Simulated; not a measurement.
# SeOs, PBE: a self-consistent calculation at fixed positions

Program: an electronic-structure code (development build), plane waves with its own PAW datasets. The cell is a known structure type with other elements put in, then strained and with its atoms displaced. It was generated, and needn't be a real material.

## Input

Lengths are in Å, energies in eV and positions fractional. Keys for the starting density, mixing and convergence are left out.

```yaml
crystal:
  lattice:
    - [-0.025151, 2.632417, 2.62723]
    - [2.611809, 0.01151, 2.590569]
    - [2.6474, 2.631348, -0.024082]
  atoms:
    - { symbol: Se, position: [0.500632, 0.512745, 0.455787] }
    - { symbol: Os, position: [0.944411, 0.015998, 0.044827] }
kpoints:
  mp_grid: { grid: [6, 6, 6], shift: [0.0, 0.0, 0.0] }
magnetization:
  spin_polarized: false
scf:
  occupations: { method: fermi_dirac }
  lower_state_search: "off"
hamiltonian:
  pseudopotentials: { kind: paw }
  xc: pbe
basis:
  ecutwfc: 420
```

## Result

- Free energy: -16851.4967 eV per cell, -8425.7484 eV per atom (its zero depends on the PAW datasets)
- Energy extrapolated to zero smearing: -16851.4666 eV per cell
- Valence electrons: 32
- k-points at the start of the run: 112
- Spin: not polarised

Electrons near each atom are the smooth valence density's integral over a sphere (radii in Å: Se 1.40, Os 1.40). The spheres may overlap, only waves up to 11 Å⁻¹ are summed, and the values aren't ionic charges.

| Atom | Electrons |
|---|---|
| Se 1 | 15.36 |
| Os 2 | 14.79 |

Long-wave Fourier components of the smooth valence density, as its integral over the cell times exp(-iG·r), in electrons:

| h k l | d, Å | Re | Im |
|---|---|---|---|
| 1 0 0 | 3.061 | -2.23 | 3.30 |
| 0 0 1 | 3.059 | -1.64 | -5.69 |
| 1 1 1 | 3.022 | -1.47 | -2.44 |
| 0 1 0 | 3.004 | -1.69 | -0.05 |
| 0 1 1 | 2.642 | 17.0 | -1.03 |
| 1 0 1 | 2.626 | 17.2 | 3.17 |
| 1 1 0 | 2.620 | 17.3 | 1.11 |
| 1 0 -1 | 1.882 | 10.7 | 0.69 |
| 1 1 2 | 1.866 | 10.7 | 1.88 |
| 2 1 1 | 1.859 | 11.3 | 2.76 |
| 1 -1 0 | 1.859 | 11.2 | 2.50 |
| 0 1 -1 | 1.850 | 11.1 | -1.70 |
| 1 2 1 | 1.839 | 11.4 | 0.22 |
| 0 1 2 | 1.602 | -2.95 | -4.67 |

This state isn't known to be the ground state.
